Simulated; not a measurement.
# K2PtBr6, PBE: a self-consistent calculation at fixed positions

Program: an electronic-structure code (development build), plane waves with its own PAW datasets. The cell is a crystal's, with a point defect. It was generated, and needn't be a real material.

## Input

Lengths are in Å, energies in eV and positions fractional. Keys for the starting density, mixing and convergence are left out.

```yaml
crystal:
  lattice:
    - [-0.00267, 5.389951, 5.349925]
    - [5.329721, 0.036944, 5.310311]
    - [5.367113, 5.38773, -0.000448]
  atoms:
    - { symbol: K, position: [0.251272, 0.254018, 0.27475] }
    - { symbol: K, position: [0.741172, 0.758498, 0.744628] }
    - { symbol: Pt, position: [0.993257, 0.013352, 0.994587] }
    - { symbol: Br, position: [0.756983, 0.23902, 0.245111] }
    - { symbol: Br, position: [0.244432, 0.778759, 0.250745] }
    - { symbol: Br, position: [0.254979, 0.775952, 0.751902] }
    - { symbol: Br, position: [0.743358, 0.251129, 0.773857] }
    - { symbol: Br, position: [0.248661, 0.236345, 0.752851] }
    - { symbol: Br, position: [0.748767, 0.766321, 0.25117] }
kpoints:
  mp_grid: { grid: [3, 3, 3], shift: [0.5, 0.5, 0.5] }
magnetization:
  spin_polarized: true
scf:
  occupations: { method: fermi_dirac }
hamiltonian:
  pseudopotentials: { kind: paw }
  xc: pbe
total_charge: -1
basis:
  ecutwfc: 420
```

## Result

- Free energy: -32302.6472 eV per cell, -3589.1830 eV per atom (its zero depends on the PAW datasets)
- Energy extrapolated to zero smearing: -32302.5900 eV per cell
- Valence electrons: 79
- k-points at the start of the run: 14
- Spin: collinear, with every site's spin moment under 0.01 μB

Electrons near each atom are the smooth valence density's integral over a sphere (radii in Å: K 1.40, Pt 1.40, Br 1.40). The spheres may overlap, only waves up to 11 Å⁻¹ are summed, and the values aren't ionic charges.

| Atom | Electrons |
|---|---|
| K 1 | 7.78 |
| K 2 | 7.78 |
| Pt 3 | 16.87 |
| Br 4 | 6.09 |
| Br 5 | 6.05 |
| Br 6 | 6.09 |
| Br 7 | 6.10 |
| Br 8 | 6.10 |
| Br 9 | 6.07 |

Long-wave Fourier components of the smooth valence density, as its integral over the cell times exp(-iG·r), in electrons:

| h k l | d, Å | Re | Im |
|---|---|---|---|
| 1 0 0 | 6.195 | 15.3 | 0.62 |
| 0 0 1 | 6.191 | 15.4 | 0.52 |
| 1 1 1 | 6.191 | 19.7 | -0.37 |
| 0 1 0 | 6.134 | 19.3 | -1.45 |
| 1 0 1 | 5.370 | 11.7 | 1.75 |
| 0 1 1 | 5.350 | 11.7 | -0.99 |
| 1 1 0 | 5.330 | 11.5 | -1.90 |
| 1 1 2 | 3.802 | 16.5 | 0.78 |
| 2 1 1 | 3.797 | 16.3 | -0.25 |
| 1 0 -1 | 3.790 | 16.4 | 2.26 |
| 1 -1 0 | 3.778 | 16.5 | 1.35 |
| 0 1 -1 | 3.769 | 16.4 | -1.60 |
| 1 2 1 | 3.762 | 16.5 | -3.19 |
| 2 1 2 | 3.245 | 10.2 | 1.05 |

This state isn't known to be the ground state.
